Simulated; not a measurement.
# Ni4C2, r2SCAN0: a self-consistent calculation at fixed positions

Program: an electronic-structure code (development build), plane waves with its own PAW datasets. The cell is a known structure type with other elements put in, at an estimated volume. It was generated, and needn't be a real material.

## Input

Lengths are in Å, energies in eV and positions fractional. Keys for the starting density, mixing and convergence are left out.

```yaml
crystal:
  lattice:
    - [2.865399, 0.0, 0.0]
    - [0.0, 4.398149, 0.0]
    - [0.0, 0.0, 4.323173]
  atoms:
    - { symbol: Ni, position: [0.0, 0.347, 0.258], spin: 2.0 }
    - { symbol: Ni, position: [0.5, 0.153, 0.758], spin: -2.0 }
    - { symbol: Ni, position: [0.0, 0.653, 0.742], spin: 2.0 }
    - { symbol: Ni, position: [0.5, 0.847, 0.242], spin: -2.0 }
    - { symbol: C, position: [0.0, 0.0, 0.0], spin: 0.0 }
    - { symbol: C, position: [0.5, 0.5, 0.5], spin: 0.0 }
kpoints:
  mp_grid: { grid: [4, 3, 3], shift: [0, 0, 0] }
magnetization:
  spin_polarized: true
scf:
  occupations: { method: cold, width: 0.0238 }
hamiltonian:
  pseudopotentials: { kind: paw }
  xc: r2scan0
basis:
  ecutwfc: 500
```

## Result

The hybrid ran on the mesh above. Its free energy and density were then corrected to a 6×4×4 mesh, by adding the change that an r2SCAN run showed between the two meshes.

- Free energy: -23869.9863 eV per cell, -3978.3311 eV per atom (its zero depends on the PAW datasets)
- Valence electrons: 80
- Spin: collinear
- Total spin moment of the cell: about 0.1 μB

Electrons near each atom are the smooth valence density's integral over a sphere (radii in Å: Ni 1.38, C 1.06). The spheres may overlap, only waves up to 11 Å⁻¹ are summed, and the values aren't ionic charges. The spin moments are the program's own, from other spheres that don't overlap.

| Atom | Electrons | Spin moment, μB |
|---|---|---|
| Ni 1 | 18.57 | 0.06 |
| Ni 2 | 18.57 | -0.18 |
| Ni 3 | 18.57 | 0.25 |
| Ni 4 | 18.58 | 0.26 |
| C 5 | 4.17 | 0.03 |
| C 6 | 4.16 | 0.01 |

Long-wave Fourier components of the smooth valence density, as its integral over the cell times exp(-iG·r), in electrons:

| h k l | d, Å | Re | Im |
|---|---|---|---|
| 0 1 1 | 3.083 | 6.30 | 0.00 |
| 0 1 -1 | 3.083 | 6.30 | 0.00 |
| 1 1 0 | 2.401 | -24.2 | 0.00 |
| 1 -1 0 | 2.401 | -24.2 | 0.00 |
| 1 0 1 | 2.388 | 0.95 | -0.01 |
| 1 0 -1 | 2.388 | 0.95 | 0.01 |
| 0 2 0 | 2.199 | -12.7 | 0.00 |
| 0 0 2 | 2.162 | -41.7 | -0.01 |
| 1 1 1 | 2.099 | -35.9 | 0.00 |
| 1 1 -1 | 2.099 | 35.9 | 0.00 |
| 1 -1 1 | 2.099 | 35.9 | 0.00 |
| 1 -1 -1 | 2.099 | -35.9 | 0.00 |
| 0 2 1 | 1.960 | 38.8 | 0.01 |
| 0 2 -1 | 1.960 | -38.7 | 0.00 |

This state isn't known to be the ground state.
